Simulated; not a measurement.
# K2Au2S2, r2SCAN: a self-consistent calculation at fixed positions

Program: an electronic-structure code (development build), plane waves with its own PAW datasets. The cell is a known structure type with other elements put in, at an estimated volume, with no exact symmetry. It was generated, and needn't be a real material.

## Input

Lengths are in Å, energies in eV and positions fractional. Keys for the starting density, mixing and convergence are left out.

```yaml
crystal:
  lattice:
    - [2.98690725, 3.56112864, -0.04627149]
    - [3.25198284, -3.77399905, -0.04597199]
    - [0.09540456, 0.00024909, -6.21365784]
  atoms:
    - { symbol: K, position: [0.411812, 0.663232, 0.719918] }
    - { symbol: K, position: [0.617136, 0.341529, 0.248569] }
    - { symbol: Au, position: [0.983645, 0.978666, 0.011425] }
    - { symbol: Au, position: [0.017722, 0.007372, 0.518382] }
    - { symbol: S, position: [0.816631, 0.224451, 0.76542] }
    - { symbol: S, position: [0.207541, 0.824204, 0.260033] }
kpoints:
  mp_grid: { grid: [4, 4, 3], shift: [0.5, 0.0, 0.5] }
magnetization:
  spin_polarized: false
scf:
  occupations: { method: fermi_dirac, width: 0.1365 }
  lower_state_search: "off"
hamiltonian:
  pseudopotentials: { kind: paw }
  xc: r2scan
basis:
  ecutwfc: 500
```

## Result

- Free energy: -31227.1905 eV per cell, -5204.5317 eV per atom (its zero depends on the PAW datasets)
- Energy extrapolated to zero smearing: -31227.1904 eV per cell
- Valence electrons: 68
- k-points at the start of the run: 24
- Spin: not polarised

Electrons near each atom are the smooth valence density's integral over a sphere (radii in Å: K 1.40, Au 1.40, S 1.32). The spheres may overlap, only waves up to 11 Å⁻¹ are summed, and the values aren't ionic charges.

| Atom | Electrons |
|---|---|
| K 1 | 7.89 |
| K 2 | 7.89 |
| Au 3 | 18.38 |
| Au 4 | 18.36 |
| S 5 | 5.82 |
| S 6 | 6.05 |

Long-wave Fourier components of the smooth valence density, as the integral over the cell of the density times exp(-iG·r), in electrons:

| h k l | d, Å | Re | Im |
|---|---|---|---|
| 0 0 1 | 6.212 | -1.11 | 0.59 |
| 0 1 0 | 4.916 | 26.6 | 1.05 |
| 1 0 0 | 4.586 | 22.6 | 0.62 |
| 0 1 1 | 3.898 | -2.55 | 0.66 |
| 0 1 -1 | 3.813 | 3.50 | 1.17 |
| 1 0 1 | 3.731 | 1.71 | 4.66 |
| 1 -1 0 | 3.661 | 20.4 | -1.68 |
| 1 0 -1 | 3.649 | 0.33 | 3.53 |
| 1 -1 1 | 3.156 | -13.7 | 0.69 |
| 1 -1 -1 | 3.152 | 13.6 | -1.42 |
| 1 1 0 | 3.112 | 38.5 | -1.31 |
| 0 0 2 | 3.106 | 7.98 | -5.60 |
| 1 1 1 | 2.817 | 2.99 | 4.66 |
| 1 1 -1 | 2.750 | -4.55 | 4.55 |

This state isn't known to be the ground state.
